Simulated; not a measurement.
# Si2Ru2La, a composed functional: a self-consistent calculation at fixed positions

Program: an electronic-structure code (development build), plane waves with its own PAW datasets. The cell is a known structure type with other elements put in, at an estimated volume. It was generated, and needn't be a real material.

## Input

Lengths are in Å, energies in eV and positions fractional. Keys for the starting density, mixing and convergence are left out.

```yaml
crystal:
  lattice:
    - [0.0, 4.22902717, 0.0]
    - [4.22902717, 0.0, 0.0]
    - [2.11451308, 2.11451308, -4.96653165]
  atoms:
    - { symbol: Si, position: [0.3664, 0.3664, 0.2672] }
    - { symbol: Si, position: [0.6336, 0.6336, 0.7328] }
    - { symbol: Ru, position: [0.75, 0.25, 0.5] }
    - { symbol: Ru, position: [0.25, 0.75, 0.5] }
    - { symbol: La, position: [0.0, 0.0, 0.0] }
kpoints:
  mp_grid: { grid: [5, 5, 4], shift: [0.0, 0.0, 0.0] }
magnetization:
  spin_polarized: false
scf:
  occupations: { method: gaussian, width: 0.015 }
  lower_state_search: "off"
hamiltonian:
  pseudopotentials: { kind: paw }
  xc: { exchange: { b88: 0.83, pbe: 0.17 }, correlation: pbesol }
basis:
  ecutwfc: 420
```

## Result

- Free energy: -19367.4530 eV per cell, -3873.4906 eV per atom (its zero depends on the PAW datasets)
- Energy extrapolated to zero smearing: -19367.4527 eV per cell
- Valence electrons: 51
- k-points at the start of the run: 33
- Spin: not polarised

Electrons near each atom are the smooth valence density's integral over a sphere (radii in Å: Si 1.40, Ru 1.40, La 1.40). The spheres may overlap, only waves up to 11 Å⁻¹ are summed, and the values aren't ionic charges.

| Atom | Electrons |
|---|---|
| Si 1 | 3.84 |
| Si 2 | 3.84 |
| Ru 3 | 15.41 |
| Ru 4 | 15.41 |
| La 5 | 8.25 |

Long-wave Fourier components of the smooth valence density, as its integral over the cell times exp(-iG·r), in electrons:

| h k l | d, Å | Re | Im |
|---|---|---|---|
| 0 0 1 | 4.966 | -19.7 | 0.00 |
| 0 1 0 | 3.891 | 3.27 | 0.00 |
| 1 0 0 | 3.891 | 3.27 | 0.00 |
| 0 1 1 | 3.891 | 3.27 | 0.00 |
| 1 0 1 | 3.891 | 3.27 | 0.00 |
| 1 1 1 | 2.990 | -13.2 | 0.00 |
| 1 -1 0 | 2.990 | -13.2 | 0.00 |
| 0 1 2 | 2.607 | 4.16 | 0.00 |
| 0 1 -1 | 2.607 | 4.16 | 0.00 |
| 1 0 2 | 2.607 | 4.16 | 0.00 |
| 1 0 -1 | 2.607 | 4.16 | 0.00 |
| 1 1 0 | 2.562 | 19.2 | 0.00 |
| 1 1 2 | 2.562 | 19.2 | 0.00 |
| 1 -1 -1 | 2.562 | 19.2 | 0.00 |

This state isn't known to be the ground state.
